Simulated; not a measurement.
# Cs2I6Au2, r2SCAN: a self-consistent calculation at fixed positions

Program: an electronic-structure code (development build), plane waves with its own PAW datasets. The cell is a known structure type with other elements put in, at an estimated volume, with no exact symmetry. It was generated, and needn't be a real material. It carries a charge of +2 e.

## Input

Lengths are in Å, energies in eV and positions fractional. Keys for the starting density, mixing and convergence are left out.

```yaml
crystal:
  lattice:
    - [4.15002652, 7.36043288, -0.12534563]
    - [-4.09857205, 7.33072599, -0.17379872]
    - [0.04040129, -0.14401052, 6.92090142]
  atoms:
    - { symbol: Cs, position: [0.322606, 0.303984, 0.265107] }
    - { symbol: Cs, position: [0.671382, 0.667748, 0.772407] }
    - { symbol: I, position: [0.187129, 0.639209, 0.754633] }
    - { symbol: I, position: [0.31838, 0.881498, 0.296931] }
    - { symbol: I, position: [0.174649, 0.165528, 0.785307] }
    - { symbol: I, position: [0.844031, 0.303113, 0.246824] }
    - { symbol: I, position: [0.704042, 0.168426, 0.755853] }
    - { symbol: I, position: [0.805802, 0.825338, 0.254213] }
    - { symbol: Au, position: [0.993129, 0.030289, 0.001369] }
    - { symbol: Au, position: [0.025485, 0.998179, 0.549127] }
kpoints:
  mp_grid: { grid: [3, 3, 3], shift: [0.5, 0.5, 0.5] }
magnetization:
  spin_polarized: false
scf:
  occupations: { method: gaussian, width: 0.154 }
  lower_state_search: "off"
hamiltonian:
  pseudopotentials: { kind: paw }
  xc: r2scan
total_charge: 2
basis:
  ecutwfc: 500
```

## Result

- Free energy: -82883.3379 eV per cell, -8288.3338 eV per atom (its zero depends on the PAW datasets)
- Energy extrapolated to zero smearing: -82883.2769 eV per cell
- Valence electrons: 156
- k-points at the start of the run: 14
- Spin: not polarised

Electrons near each atom are the smooth valence density's integral over a sphere (radii in Å: Cs 1.40, I 1.40, Au 1.40). The spheres may overlap, only waves up to 11 Å⁻¹ are summed, and the values aren't ionic charges.

| Atom | Electrons |
|---|---|
| Cs 1 | 6.65 |
| Cs 2 | 6.64 |
| I 3 | 14.92 |
| I 4 | 14.95 |
| I 5 | 15.01 |
| I 6 | 15.01 |
| I 7 | 14.99 |
| I 8 | 14.92 |
| Au 9 | 17.70 |
| Au 10 | 17.64 |

Long-wave Fourier components of the smooth valence density, as the integral over the cell of the density times exp(-iG·r), in electrons:

| h k l | d, Å | Re | Im |
|---|---|---|---|
| 1 1 0 | 7.341 | 38.3 | -9.86 |
| 1 0 0 | 7.214 | 43.7 | -2.04 |
| 0 1 0 | 7.168 | 46.8 | -8.69 |
| 0 0 1 | 6.916 | 0.95 | 5.21 |
| 1 1 -1 | 5.141 | 13.1 | -11.1 |
| 0 1 -1 | 5.055 | -12.1 | -4.90 |
| 1 0 -1 | 5.017 | -10.6 | 0.23 |
| 1 0 1 | 4.968 | 18.3 | 10.2 |
| 1 1 1 | 4.933 | -15.5 | 11.5 |
| 0 1 1 | 4.903 | 9.14 | -10.9 |
| 2 1 0 | 4.223 | 14.8 | -1.54 |
| 1 2 0 | 4.195 | 11.0 | -24.0 |
| 1 -1 0 | 4.124 | 14.8 | 5.99 |
| 2 2 0 | 3.670 | -1.59 | -6.30 |

This state isn't known to be the ground state.
